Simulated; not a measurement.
# GaRbS3, PBE: a self-consistent calculation at fixed positions

Program: an electronic-structure code (development build), plane waves with its own PAW datasets. The cell is a known structure type with other elements put in, at an estimated volume. It was generated, and needn't be a real material.

## Input

Lengths are in Å, energies in eV and positions fractional. Keys for the starting density, mixing and convergence are left out.

```yaml
crystal:
  lattice:
    - [5.199618, 0.0, 0.0]
    - [0.0, 5.199618, 0.0]
    - [0.0, 0.0, 5.199618]
  atoms:
    - { symbol: Ga, position: [0.0, 0.0, 0.0] }
    - { symbol: Rb, position: [0.5, 0.5, 0.5] }
    - { symbol: S, position: [0.5, 0.0, 0.0] }
    - { symbol: S, position: [0.0, 0.5, 0.0] }
    - { symbol: S, position: [0.0, 0.0, 0.5] }
kpoints:
  mp_grid: { grid: [4, 4, 4], shift: [0.5, 0.5, 0.5] }
magnetization:
  spin_polarized: false
scf:
  occupations: { method: fermi_dirac }
  lower_state_search: "off"
hamiltonian:
  pseudopotentials: { kind: paw }
  xc: pbe
basis:
  ecutwfc: 420
```

## Result

- Free energy: -9757.4898 eV per cell, -1951.4980 eV per atom (its zero depends on the PAW datasets)
- Energy extrapolated to zero smearing: -9757.3901 eV per cell
- Valence electrons: 40
- k-points at the start of the run: 4
- Spin: not polarised

Electrons near each atom are the smooth valence density's integral over a sphere (radii in Å: Ga 1.40, Rb 1.40, S 1.32). The spheres may overlap, only waves up to 11 Å⁻¹ are summed, and the values aren't ionic charges.

| Atom | Electrons |
|---|---|
| Ga 1 | 11.69 |
| Rb 2 | 7.43 |
| S 3 | 5.05 |
| S 4 | 5.05 |
| S 5 | 5.05 |

Long-wave Fourier components of the smooth valence density, as its integral over the cell times exp(-iG·r), in electrons:

| h k l | d, Å | Re | Im |
|---|---|---|---|
| 0 0 1 | 5.200 | 9.03 | 0.00 |
| 0 1 0 | 5.200 | 9.03 | 0.00 |
| 1 0 0 | 5.200 | 9.03 | 0.00 |
| 0 1 1 | 3.677 | 11.5 | 0.00 |
| 0 1 -1 | 3.677 | 11.5 | 0.00 |
| 1 0 1 | 3.677 | 11.5 | 0.00 |
| 1 0 -1 | 3.677 | 11.5 | 0.00 |
| 1 1 0 | 3.677 | 11.5 | 0.00 |
| 1 -1 0 | 3.677 | 11.5 | 0.00 |
| 1 1 1 | 3.002 | -2.90 | 0.00 |
| 1 1 -1 | 3.002 | -2.90 | 0.00 |
| 1 -1 1 | 3.002 | -2.90 | 0.00 |
| 1 -1 -1 | 3.002 | -2.90 | 0.00 |
| 0 0 2 | 2.600 | 17.3 | 0.00 |

This state isn't known to be the ground state.
